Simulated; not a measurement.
# Ag2As4Gd2, PBE: a self-consistent calculation at fixed positions

Program: an electronic-structure code (development build), plane waves with its own PAW datasets. The cell is a known structure type with other elements put in, then strained and with its atoms displaced. It was generated, and needn't be a real material.

## Input

Lengths are in Å, energies in eV and positions fractional. Keys for the starting density, mixing and convergence are left out.

```yaml
crystal:
  lattice:
    - [4.046672, -0.008321, 0.006411]
    - [-0.008321, 3.991242, 0.016888]
    - [0.01655, 0.043596, 10.219226]
  atoms:
    - { symbol: Ag, position: [0.731614, 0.247315, 0.997258] }
    - { symbol: Ag, position: [0.284359, 0.739572, 0.999109] }
    - { symbol: As, position: [0.251123, 0.261783, 0.176258] }
    - { symbol: As, position: [0.7533, 0.734615, 0.822546] }
    - { symbol: Gd, position: [0.265367, 0.243637, 0.718977] }
    - { symbol: Gd, position: [0.743799, 0.742462, 0.269423] }
    - { symbol: As, position: [0.74809, 0.234295, 0.508436] }
    - { symbol: As, position: [0.204544, 0.733006, 0.484107] }
kpoints:
  mp_grid: { grid: [5, 5, 2], shift: [0.0, 0.0, 0.0] }
magnetization:
  spin_polarized: false
scf:
  occupations: { method: fermi_dirac }
  lower_state_search: "off"
hamiltonian:
  pseudopotentials: { kind: paw }
  xc: pbe
basis:
  ecutwfc: 420
```

## Result

- Free energy: -53261.6841 eV per cell, -6657.7105 eV per atom (its zero depends on the PAW datasets)
- Energy extrapolated to zero smearing: -53260.8745 eV per cell
- Valence electrons: 134
- k-points at the start of the run: 26
- Spin: not polarised

Electrons near each atom are the smooth valence density's integral over a sphere (radii in Å: Ag 1.40, As 1.40, Gd 1.40). The spheres may overlap, only waves up to 11 Å⁻¹ are summed, and the values aren't ionic charges.

| Atom | Electrons |
|---|---|
| Ag 1 | 18.22 |
| Ag 2 | 18.23 |
| As 3 | 14.15 |
| As 4 | 14.15 |
| Gd 5 | 15.87 |
| Gd 6 | 15.87 |
| As 7 | 13.97 |
| As 8 | 13.97 |

Long-wave Fourier components of the smooth valence density, as its integral over the cell times exp(-iG·r), in electrons:

| h k l | d, Å | Re | Im |
|---|---|---|---|
| 0 0 1 | 10.219 | 15.2 | -0.41 |
| 0 0 2 | 5.109 | 14.8 | -0.20 |
| 1 0 0 | 4.047 | -3.36 | 0.78 |
| 0 1 0 | 3.991 | -2.93 | -0.07 |
| 1 0 1 | 3.767 | -5.51 | -0.25 |
| 1 0 -1 | 3.758 | -9.46 | 1.34 |
| 0 1 1 | 3.728 | 4.33 | 1.84 |
| 0 1 -1 | 3.707 | -7.29 | -0.18 |
| 0 0 3 | 3.406 | -4.31 | 0.40 |
| 1 0 2 | 3.177 | -20.9 | 1.17 |
| 1 0 -2 | 3.167 | 20.3 | -0.96 |
| 0 1 2 | 3.158 | -25.7 | -1.58 |
| 0 1 -2 | 3.132 | 26.5 | 0.01 |
| 1 -1 0 | 2.848 | -3.72 | -0.66 |

This state isn't known to be the ground state.
